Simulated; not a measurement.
# BiNaN6, BLYP with spin-orbit coupling: a self-consistent calculation at fixed positions

Program: an electronic-structure code (development build), plane waves with its own PAW datasets. The cell is a known structure type with other elements put in, then strained and with its atoms displaced. It was generated, and needn't be a real material.

## Input

Lengths are in Å, energies in eV and positions fractional. Keys for the starting density, mixing and convergence are left out.

```yaml
crystal:
  lattice:
    - [5.193263, 0.050975, -0.037731]
    - [-2.552486, 4.465053, 0.004553]
    - [-0.064299, -3.008964, 4.77318]
  atoms:
    - { symbol: Bi, position: [0.014063, 0.986376, 0.997834] }
    - { symbol: Na, position: [0.511934, 0.993939, 0.482553] }
    - { symbol: "N", position: [0.408095, 0.194872, 0.238657] }
    - { symbol: "N", position: [0.043928, 0.427065, 0.247302] }
    - { symbol: "N", position: [0.846834, 0.852682, 0.245596] }
    - { symbol: "N", position: [0.630799, 0.846285, 0.814616] }
    - { symbol: "N", position: [0.968609, 0.584261, 0.779187] }
    - { symbol: "N", position: [0.178296, 0.129964, 0.751038] }
kpoints:
  mp_grid: { grid: [4, 5, 4], shift: [0.5, 0.0, 0.0] }
magnetization:
  noncollinear: true
  spin_orbit: true
scf:
  occupations: { method: gaussian, width: 0.0167 }
hamiltonian:
  pseudopotentials: { kind: paw_fr }
  xc: blyp
basis:
  ecutwfc: 420
```

## Result

- Free energy: -16237.1979 eV per cell, -2029.6497 eV per atom (its zero depends on the PAW datasets)
- Energy extrapolated to zero smearing: -16237.1971 eV per cell
- Valence electrons: 54
- k-points at the start of the run: 40
- Spin: spinor wavefunctions, with every site's spin moment under 0.01 μB

Electrons near each atom are the smooth valence density's integral over a sphere (radii in Å: Bi 1.40, Na 1.40, N 1.02). The spheres may overlap, only waves up to 11 Å⁻¹ are summed, and the values aren't ionic charges.

| Atom | Electrons |
|---|---|
| Bi 1 | 15.05 |
| Na 2 | 8.47 |
| N 3 | 4.55 |
| N 4 | 4.45 |
| N 5 | 4.54 |
| N 6 | 4.60 |
| N 7 | 4.79 |
| N 8 | 4.53 |

Long-wave Fourier components of the smooth valence density, as its integral over the cell times exp(-iG·r), in electrons:

| h k l | d, Å | Re | Im |
|---|---|---|---|
| 0 0 1 | 4.763 | 6.30 | -1.05 |
| 1 0 0 | 4.302 | 8.66 | -0.22 |
| 0 1 -1 | 4.291 | 7.75 | 1.53 |
| 1 -1 0 | 4.266 | 6.36 | -1.99 |
| 1 0 -1 | 3.856 | 16.2 | -1.52 |
| 0 1 0 | 3.791 | 18.3 | 1.15 |
| 1 -1 1 | 3.766 | 15.7 | -1.04 |
| 0 1 -2 | 2.804 | 15.3 | -0.13 |
| 1 -1 -1 | 2.800 | 14.0 | -1.85 |
| 1 0 1 | 2.785 | 13.3 | 0.91 |
| 1 1 -1 | 2.615 | 4.92 | -0.48 |
| 2 -1 0 | 2.596 | 6.61 | -2.66 |
| 1 -2 1 | 2.571 | 3.83 | -0.85 |
| 1 0 -2 | 2.435 | -2.33 | 1.79 |

A later search on this cell and these settings reached a state 67 meV per atom lower, so the state above isn't the ground state.
